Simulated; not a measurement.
# Se4Ag4As4, a composed functional: a self-consistent calculation at fixed positions

Program: an electronic-structure code (development build), plane waves with its own PAW datasets. The cell is a known structure type with other elements put in, at an estimated volume. It was generated, and needn't be a real material.

## Input

Lengths are in Å, energies in eV and positions fractional. Keys for the starting density, mixing and convergence are left out.

```yaml
crystal:
  lattice:
    - [7.957025, 0.0, 0.0]
    - [0.0, 3.771012, 0.0]
    - [-0.59391, 0.0, 8.779563]
  atoms:
    - { symbol: Se, position: [0.097, 0.0389, 0.1814] }
    - { symbol: Se, position: [0.403, 0.5389, 0.3186] }
    - { symbol: Se, position: [0.903, 0.9611, 0.8186] }
    - { symbol: Se, position: [0.597, 0.4611, 0.6814] }
    - { symbol: Ag, position: [0.2758, 0.4894, 0.9181] }
    - { symbol: Ag, position: [0.2242, 0.9894, 0.5819] }
    - { symbol: Ag, position: [0.7242, 0.5106, 0.0819] }
    - { symbol: Ag, position: [0.7758, 0.0106, 0.4181] }
    - { symbol: As, position: [0.3579, 0.1378, 0.1392] }
    - { symbol: As, position: [0.1421, 0.6378, 0.3608] }
    - { symbol: As, position: [0.6421, 0.8622, 0.8608] }
    - { symbol: As, position: [0.8579, 0.3622, 0.6392] }
kpoints:
  mp_grid: { grid: [3, 5, 2], shift: [0.0, 0.0, 0.5] }
magnetization:
  spin_polarized: false
scf:
  occupations: { method: cold, width: 0.0545 }
  lower_state_search: "off"
hamiltonian:
  pseudopotentials: { kind: paw }
  xc:
    exchange: { pbe: { weight: 1.0, kappa: 1.119, mu: 0.1726 } }
    correlation: { pbe: { weight: 1.0, beta: 0.0842 } }
basis:
  ecutwfc: 420
```

## Result

- Free energy: -71286.3826 eV per cell, -5940.5319 eV per atom (its zero depends on the PAW datasets)
- Energy extrapolated to zero smearing: -71286.3825 eV per cell
- Valence electrons: 200
- k-points at the start of the run: 9
- Spin: not polarised

Electrons near each atom are the smooth valence density's integral over a sphere (radii in Å: Se 1.40, Ag 1.40, As 1.40). The spheres may overlap, only waves up to 11 Å⁻¹ are summed, and the values aren't ionic charges.

| Atom | Electrons |
|---|---|
| Se 1 | 15.44 |
| Se 2 | 15.44 |
| Se 3 | 15.44 |
| Se 4 | 15.44 |
| Ag 5 | 17.97 |
| Ag 6 | 17.97 |
| Ag 7 | 17.97 |
| Ag 8 | 17.97 |
| As 9 | 14.58 |
| As 10 | 14.58 |
| As 11 | 14.58 |
| As 12 | 14.58 |

Long-wave Fourier components of the smooth valence density, as its integral over the cell times exp(-iG·r), in electrons:

| h k l | d, Å | Re | Im |
|---|---|---|---|
| 1 0 -1 | 6.097 | 17.3 | 0.00 |
| 1 0 1 | 5.700 | -39.6 | 0.00 |
| 0 0 2 | 4.390 | -10.4 | 0.00 |
| 2 0 0 | 3.969 | -48.7 | 0.00 |
| 0 1 1 | 3.465 | -10.8 | 0.00 |
| 0 1 -1 | 3.465 | -10.8 | 0.00 |
| 1 1 0 | 3.406 | 28.4 | 0.00 |
| 1 -1 0 | 3.406 | 28.4 | 0.00 |
| 1 1 -1 | 3.207 | -28.3 | 0.00 |
| 1 -1 -1 | 3.207 | 28.3 | 0.00 |
| 1 1 1 | 3.145 | -14.7 | 0.00 |
| 1 -1 1 | 3.145 | 14.7 | 0.00 |
| 2 0 -2 | 3.048 | -27.0 | 0.00 |
| 0 1 2 | 2.861 | -33.7 | 0.00 |

This state isn't known to be the ground state.
